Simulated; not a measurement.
# Sb2Na6, PBE0: a self-consistent calculation at fixed positions

Program: an electronic-structure code (development build), plane waves with its own PAW datasets. The cell is a known structure type with other elements put in, then strained and with its atoms displaced. It was generated, and needn't be a real material.

## Input

Lengths are in Å, energies in eV and positions fractional. Keys for the starting density, mixing and convergence are left out.

```yaml
crystal:
  lattice:
    - [5.166258, -0.065278, -0.026745]
    - [-2.639662, 4.398447, -0.074924]
    - [-0.046725, -0.178119, 8.853423]
  atoms:
    - { symbol: Sb, position: [0.346918, 0.679522, 0.247244] }
    - { symbol: Sb, position: [0.654338, 0.335065, 0.743181] }
    - { symbol: Na, position: [0.027292, 0.989826, 0.256723] }
    - { symbol: Na, position: [0.999066, 0.006225, 0.759928] }
    - { symbol: Na, position: [0.301704, 0.645442, 0.58509] }
    - { symbol: Na, position: [0.602528, 0.283829, 0.081649] }
    - { symbol: Na, position: [0.297049, 0.618162, 0.932196] }
    - { symbol: Na, position: [0.708385, 0.335263, 0.416709] }
kpoints:
  mp_grid: { grid: [3, 3, 1], shift: [0, 0, 0] }
magnetization:
  spin_polarized: false
scf:
  occupations: { method: gaussian, width: 0.1609 }
hamiltonian:
  pseudopotentials: { kind: paw }
  xc: pbe0
basis:
  ecutwfc: 420
```

## Result

The hybrid ran on the mesh above. Its free energy and density were then corrected to a 4×4×2 mesh, by adding the change that a PBE run showed between the two meshes.

- Free energy: -21899.4685 eV per cell, -2737.4336 eV per atom (its zero depends on the PAW datasets)
- Valence electrons: 84
- k-points at the start of the run: 5
- Spin: not polarised

Electrons near each atom are the smooth valence density's integral over a sphere (radii in Å: Sb 1.40, Na 1.40). The spheres may overlap, only waves up to 11 Å⁻¹ are summed, and the values aren't ionic charges.

| Atom | Electrons |
|---|---|
| Sb 1 | 13.26 |
| Sb 2 | 13.24 |
| Na 3 | 8.39 |
| Na 4 | 8.39 |
| Na 5 | 8.32 |
| Na 6 | 8.33 |
| Na 7 | 8.35 |
| Na 8 | 8.34 |

Long-wave Fourier components of the smooth valence density, as its integral over the cell times exp(-iG·r), in electrons:

| h k l | d, Å | Re | Im |
|---|---|---|---|
| 0 0 1 | 8.848 | 0.28 | -0.58 |
| 1 -1 0 | 4.496 | -11.9 | -1.05 |
| 0 0 2 | 4.424 | -22.1 | -0.71 |
| 1 0 0 | 4.395 | -10.9 | -3.73 |
| 0 1 0 | 4.362 | -11.5 | -2.06 |
| 1 -1 1 | 4.026 | 8.51 | 1.91 |
| 1 -1 -1 | 3.990 | -3.15 | -1.50 |
| 1 0 -1 | 3.984 | 4.16 | -5.11 |
| 0 1 -1 | 3.977 | -7.34 | 2.04 |
| 1 0 1 | 3.890 | -10.1 | -1.24 |
| 0 1 1 | 3.851 | 9.26 | -3.45 |
| 0 1 -2 | 3.171 | -12.9 | -1.39 |
| 1 -1 2 | 3.171 | -13.5 | 4.03 |
| 1 0 -2 | 3.166 | -6.52 | -6.44 |

This state isn't known to be the ground state.
